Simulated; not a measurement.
# ErSb, PBEsol: a self-consistent calculation at fixed positions

Program: an electronic-structure code (development build), plane waves with its own PAW datasets. The cell matches entry 9008629 of the Crystallography Open Database, at 1.045 times its volume per atom.

## Input

Lengths are in Å, energies in eV and positions fractional. Keys for the starting density, mixing and convergence are left out.

```yaml
crystal:
  lattice:
    - [0.0, 3.09831, 3.09831]
    - [3.09831, 0.0, 3.09831]
    - [3.09831, 3.09831, 0.0]
  atoms:
    - { symbol: Er, position: [0.0, 0.0, 0.0] }
    - { symbol: Sb, position: [0.5, 0.5, 0.5] }
kpoints:
  mp_grid: { grid: [5, 5, 5], shift: [0.0, 0.0, 0.0] }
magnetization:
  spin_polarized: false
scf:
  occupations: { method: fermi_dirac }
  lower_state_search: "off"
hamiltonian:
  pseudopotentials: { kind: paw }
  xc: pbesol
basis:
  ecutwfc: 420
```

## Result

- Free energy: -18382.5510 eV per cell, -9191.2755 eV per atom (its zero depends on the PAW datasets)
- Energy extrapolated to zero smearing: -18382.2725 eV per cell
- Valence electrons: 37
- k-points at the start of the run: 10
- Spin: not polarised

Electrons near each atom are the smooth valence density's integral over a sphere (radii in Å: Er 1.40, Sb 1.40). The spheres may overlap, only waves up to 11 Å⁻¹ are summed, and the values aren't ionic charges.

| Atom | Electrons |
|---|---|
| Er 1 | 19.96 |
| Sb 2 | 13.26 |

Long-wave Fourier components of the smooth valence density, as its integral over the cell times exp(-iG·r), in electrons:

| h k l | d, Å | Re | Im |
|---|---|---|---|
| 0 1 0 | 3.578 | 5.86 | 0.00 |
| 1 0 0 | 3.578 | 5.86 | 0.00 |
| 1 1 1 | 3.578 | 5.86 | 0.00 |
| 0 0 1 | 3.578 | 5.86 | 0.00 |
| 0 1 1 | 3.098 | 23.9 | 0.00 |
| 1 0 1 | 3.098 | 23.9 | 0.00 |
| 1 1 0 | 3.098 | 23.9 | 0.00 |
| 1 1 2 | 2.191 | 17.8 | 0.00 |
| 1 -1 0 | 2.191 | 17.8 | 0.00 |
| 0 1 -1 | 2.191 | 17.8 | 0.00 |
| 1 0 -1 | 2.191 | 17.8 | 0.00 |
| 1 2 1 | 2.191 | 17.8 | 0.00 |
| 2 1 1 | 2.191 | 17.8 | 0.00 |
| 0 1 2 | 1.868 | 4.16 | 0.00 |

This state isn't known to be the ground state.
